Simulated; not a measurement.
# Pt2Sn2Rh, PBE with spin-orbit coupling: a self-consistent calculation at fixed positions

Program: an electronic-structure code (development build), plane waves with its own PAW datasets. The cell is a crystal's, with a point defect. It was generated, and needn't be a real material.

## Input

Lengths are in Å, energies in eV and positions fractional. Keys for the starting density, mixing and convergence are left out.

```yaml
crystal:
  lattice:
    - [2.103215, 3.766332, -0.01792]
    - [-2.209224, 3.827536, -0.027369]
    - [0.012536, -0.034689, 5.772625]
  atoms:
    - { symbol: Pt, position: [0.967477, 0.027316, 0.018499] }
    - { symbol: Pt, position: [0.008977, 0.995552, 0.496795] }
    - { symbol: Sn, position: [0.384627, 0.30375, 0.234217] }
    - { symbol: Sn, position: [0.700189, 0.695914, 0.767721] }
    - { symbol: Rh, position: [0.632236, 0.693229, 0.277141] }
kpoints:
  mp_grid: { grid: [5, 5, 3], shift: [0.5, 0.5, 0.0] }
magnetization:
  noncollinear: true
  spin_orbit: true
scf:
  occupations: { method: fermi_dirac }
hamiltonian:
  pseudopotentials: { kind: paw_fr }
  xc: pbe
basis:
  ecutwfc: 420
```

## Result

- Free energy: -43573.3388 eV per cell, -8714.6678 eV per atom (its zero depends on the PAW datasets)
- Energy extrapolated to zero smearing: -43573.2892 eV per cell
- Valence electrons: 81
- k-points at the start of the run: 38
- Spin: spinor wavefunctions, with every site's spin moment under 0.01 μB

Electrons near each atom are the smooth valence density's integral over a sphere (radii in Å: Pt 1.40, Sn 1.40, Rh 1.40). The spheres may overlap, only waves up to 11 Å⁻¹ are summed, and the values aren't ionic charges.

| Atom | Electrons |
|---|---|
| Pt 1 | 17.07 |
| Pt 2 | 16.97 |
| Sn 3 | 12.69 |
| Sn 4 | 12.18 |
| Rh 5 | 16.62 |

Long-wave Fourier components of the smooth valence density, as its integral over the cell times exp(-iG·r), in electrons:

| h k l | d, Å | Re | Im |
|---|---|---|---|
| 0 0 1 | 5.772 | -0.18 | -16.8 |
| 1 1 0 | 3.796 | 8.90 | -8.08 |
| 0 1 0 | 3.795 | 14.9 | 9.98 |
| 1 0 0 | 3.704 | 6.79 | 13.9 |
| 1 1 -1 | 3.189 | -3.41 | 2.61 |
| 0 1 -1 | 3.185 | 5.62 | -6.29 |
| 0 1 1 | 3.157 | -5.90 | -1.64 |
| 1 1 1 | 3.154 | 2.86 | 2.62 |
| 1 0 -1 | 3.121 | 5.21 | -7.71 |
| 1 0 1 | 3.114 | -5.06 | 11.5 |
| 0 0 2 | 2.886 | -4.51 | 1.63 |
| 1 1 -2 | 2.311 | 22.0 | 8.27 |
| 0 1 -2 | 2.308 | 27.7 | -5.74 |
| 0 1 2 | 2.287 | 16.8 | -10.6 |

This state isn't known to be the ground state.
